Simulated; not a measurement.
# Ag2Se2K2, HSE06: a self-consistent calculation at fixed positions

Program: an electronic-structure code (development build), plane waves with its own PAW datasets. The cell is strained, with displaced atoms. It was generated, and needn't be a real material.

## Input

Lengths are in Å, energies in eV and positions fractional. Keys for the starting density, mixing and convergence are left out.

```yaml
crystal:
  lattice:
    - [4.467876, -0.081368, 0.150612]
    - [-0.081368, 4.429779, -0.05563]
    - [0.252908, -0.093414, 7.266082]
  atoms:
    - { symbol: Ag, position: [0.944236, 0.936005, 0.953468] }
    - { symbol: Ag, position: [0.47936, 0.416744, 0.027298] }
    - { symbol: Se, position: [0.970031, 0.540455, 0.168514] }
    - { symbol: Se, position: [0.537037, 0.021774, 0.777974] }
    - { symbol: K, position: [0.033335, 0.512317, 0.652081] }
    - { symbol: K, position: [0.525378, 0.97896, 0.344091] }
kpoints:
  mp_grid: { grid: [2, 2, 2], shift: [0, 0, 0] }
magnetization:
  spin_polarized: false
scf:
  occupations: { method: fermi_dirac }
hamiltonian:
  pseudopotentials: { kind: paw }
  xc: hse06
basis:
  ecutwfc: 420
```

## Result

The hybrid ran on the mesh above. Its free energy and density were then corrected to a 4×4×3 mesh, by adding the change that a PBE run showed between the two meshes.

- Free energy: -29209.2262 eV per cell, -4868.2044 eV per atom (its zero depends on the PAW datasets)
- Valence electrons: 88
- k-points at the start of the run: 8
- Spin: not polarised

Electrons near each atom are the smooth valence density's integral over a sphere (radii in Å: Ag 1.40, Se 1.40, K 1.40). The spheres may overlap, only waves up to 11 Å⁻¹ are summed, and the values aren't ionic charges.

| Atom | Electrons |
|---|---|
| Ag 1 | 18.32 |
| Ag 2 | 18.25 |
| Se 3 | 15.29 |
| Se 4 | 15.29 |
| K 5 | 7.89 |
| K 6 | 7.89 |

Long-wave Fourier components of the smooth valence density, as the integral over the cell of the density times exp(-iG·r), in electrons:

| h k l | d, Å | Re | Im |
|---|---|---|---|
| 0 0 1 | 7.252 | 35.2 | 3.68 |
| 1 0 0 | 4.458 | -0.79 | 8.65 |
| 0 1 0 | 4.427 | 1.12 | 1.25 |
| 1 0 1 | 3.918 | 1.96 | -1.80 |
| 0 1 -1 | 3.819 | -5.06 | -20.1 |
| 0 1 1 | 3.739 | -1.40 | 17.6 |
| 1 0 -1 | 3.688 | 3.36 | 11.2 |
| 0 0 2 | 3.626 | 3.04 | -3.34 |
| 1 -1 0 | 3.198 | -6.65 | -7.34 |
| 1 1 0 | 3.087 | -12.0 | 23.1 |
| 1 -1 1 | 3.000 | 17.5 | -9.21 |
| 1 0 2 | 2.911 | -1.05 | -12.1 |
| 1 1 1 | 2.872 | 11.4 | 16.1 |
| 1 -1 -1 | 2.858 | 26.7 | -7.87 |

This state isn't known to be the ground state.
